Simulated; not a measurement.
# Fe2O6Bi2, r2SCAN: a self-consistent calculation at fixed positions

Program: an electronic-structure code (development build), plane waves with its own PAW datasets. The cell is strained, with displaced atoms. It was generated, and needn't be a real material.

## Input

Lengths are in Å, energies in eV and positions fractional. Keys for the starting density, mixing and convergence are left out.

```yaml
crystal:
  lattice:
    - [3.97838, -3.882372, 0.131394]
    - [3.925026, 3.773838, -0.041455]
    - [0.072179, -0.060571, 4.044218]
  atoms:
    - { symbol: Fe, position: [0.988439, 0.511474, 0.477824] }
    - { symbol: Fe, position: [0.496015, 2.0e-05, 0.511334] }
    - { symbol: O, position: [0.74922, 0.245659, 0.484526] }
    - { symbol: O, position: [0.249673, 0.773208, 0.530168] }
    - { symbol: O, position: [0.761566, 0.75718, 0.519526] }
    - { symbol: O, position: [0.236866, 0.256087, 0.494228] }
    - { symbol: O, position: [0.992687, 0.505492, 0.976664] }
    - { symbol: O, position: [0.491299, 0.996127, 0.980658] }
    - { symbol: Bi, position: [0.000384, 0.000665, 0.979921] }
    - { symbol: Bi, position: [0.491396, 0.506429, 0.977611] }
kpoints:
  mp_grid: { grid: [3, 4, 5], shift: [0.0, 0.5, 0.0] }
magnetization:
  spin_polarized: false
scf:
  occupations: { method: fermi_dirac }
  lower_state_search: "off"
hamiltonian:
  pseudopotentials: { kind: paw }
  xc: r2scan
basis:
  ecutwfc: 500
```

## Result

- Free energy: -37199.1194 eV per cell, -3719.9119 eV per atom (its zero depends on the PAW datasets)
- Energy extrapolated to zero smearing: -37198.9672 eV per cell
- Valence electrons: 98
- k-points at the start of the run: 30
- Spin: not polarised

Electrons near each atom are the smooth valence density's integral over a sphere (radii in Å: Fe 1.40, O 0.95, Bi 1.40). The spheres may overlap, only waves up to 11 Å⁻¹ are summed, and the values aren't ionic charges.

| Atom | Electrons |
|---|---|
| Fe 1 | 16.45 |
| Fe 2 | 16.50 |
| O 3 | 5.63 |
| O 4 | 5.66 |
| O 5 | 5.69 |
| O 6 | 5.64 |
| O 7 | 5.62 |
| O 8 | 5.63 |
| Bi 9 | 12.32 |
| Bi 10 | 12.30 |

Long-wave Fourier components of the smooth valence density, as the integral over the cell of the density times exp(-iG·r), in electrons:

| h k l | d, Å | Re | Im |
|---|---|---|---|
| 1 0 0 | 5.551 | 0.85 | -0.04 |
| 0 1 0 | 5.442 | 1.06 | 1.68 |
| 0 0 1 | 4.041 | -16.2 | 4.08 |
| 1 1 0 | 3.950 | -16.2 | -0.92 |
| 1 -1 0 | 3.826 | -16.2 | -1.95 |
| 1 0 1 | 3.343 | 0.26 | -3.59 |
| 0 1 -1 | 3.255 | 1.17 | -2.49 |
| 0 1 1 | 3.234 | -2.95 | 2.27 |
| 1 0 -1 | 3.196 | -1.37 | 1.35 |
| 1 1 1 | 2.866 | 28.1 | 1.67 |
| 1 -1 1 | 2.831 | 27.3 | 3.66 |
| 1 1 -1 | 2.785 | 27.2 | -1.41 |
| 2 0 0 | 2.776 | 27.2 | 3.58 |
| 1 -1 -1 | 2.728 | 26.7 | 0.72 |

This state isn't known to be the ground state. Spin polarisation was switched off, and a magnetic state may lie much lower.
